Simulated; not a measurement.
# Si4Ir4Ho2, PBE: a self-consistent calculation at fixed positions

Program: an electronic-structure code (development build), plane waves with its own PAW datasets. The cell is disordered. It was generated, and needn't be a real material.

## Input

Lengths are in Å, energies in eV and positions fractional. Keys for the starting density, mixing and convergence are left out.

```yaml
crystal:
  lattice:
    - [5.320984, 0.000332, -1.033563]
    - [0.238548, 5.097969, -1.026251]
    - [-0.264015, 0.186391, 5.999013]
  atoms:
    - { symbol: Si, position: [0.257713, 0.016235, 0.540106] }
    - { symbol: Si, position: [0.092515, 0.480534, 0.233432] }
    - { symbol: Si, position: [0.631844, 0.065784, 0.775545] }
    - { symbol: Si, position: [0.883463, 0.700098, 0.509007] }
    - { symbol: Ir, position: [0.900875, 0.957527, 0.225228] }
    - { symbol: Ir, position: [0.127768, 0.184497, 0.887584] }
    - { symbol: Ir, position: [0.071066, 0.675889, 0.900961] }
    - { symbol: Ir, position: [0.407466, 0.942011, 0.194859] }
    - { symbol: Ho, position: [0.594454, 0.416529, 0.146294] }
    - { symbol: Ho, position: [0.440216, 0.519223, 0.630882] }
kpoints:
  mp_grid: { grid: [4, 4, 3], shift: [0.5, 0.0, 0.0] }
magnetization:
  spin_polarized: false
scf:
  occupations: { method: fermi_dirac }
  lower_state_search: "off"
hamiltonian:
  pseudopotentials: { kind: paw }
  xc: pbe
basis:
  ecutwfc: 420
```

## Result

- Free energy: -72918.5215 eV per cell, -7291.8521 eV per atom (its zero depends on the PAW datasets)
- Energy extrapolated to zero smearing: -72917.8949 eV per cell
- Valence electrons: 126
- k-points at the start of the run: 24
- Spin: not polarised

Electrons near each atom are the smooth valence density's integral over a sphere (radii in Å: Si 1.40, Ir 1.40, Ho 1.40). The spheres may overlap, only waves up to 11 Å⁻¹ are summed, and the values aren't ionic charges.

| Atom | Electrons |
|---|---|
| Si 1 | 4.14 |
| Si 2 | 3.97 |
| Si 3 | 3.53 |
| Si 4 | 3.89 |
| Ir 5 | 16.27 |
| Ir 6 | 16.25 |
| Ir 7 | 16.39 |
| Ir 8 | 16.20 |
| Ho 9 | 19.39 |
| Ho 10 | 19.27 |

Long-wave Fourier components of the smooth valence density, as its integral over the cell times exp(-iG·r), in electrons:

| h k l | d, Å | Re | Im |
|---|---|---|---|
| 0 0 1 | 5.772 | 23.9 | -10.5 |
| 1 0 0 | 5.265 | -6.83 | -12.8 |
| 0 1 0 | 5.126 | -5.41 | 2.44 |
| 1 0 -1 | 4.412 | -4.82 | -11.4 |
| 0 1 -1 | 4.164 | 5.21 | 13.7 |
| 1 1 0 | 3.759 | 22.2 | 4.97 |
| 1 1 -1 | 3.635 | -0.27 | 1.74 |
| 1 -1 0 | 3.593 | 19.1 | -9.35 |
| 0 1 1 | 3.570 | 6.77 | -23.5 |
| 1 0 1 | 3.518 | 31.4 | 6.37 |
| 1 -1 -1 | 3.113 | 4.68 | -17.7 |
| 1 -1 1 | 2.991 | -17.5 | -6.99 |
| 0 0 2 | 2.886 | -16.5 | -16.9 |
| 1 1 1 | 2.818 | -6.89 | -6.27 |

This state isn't known to be the ground state.
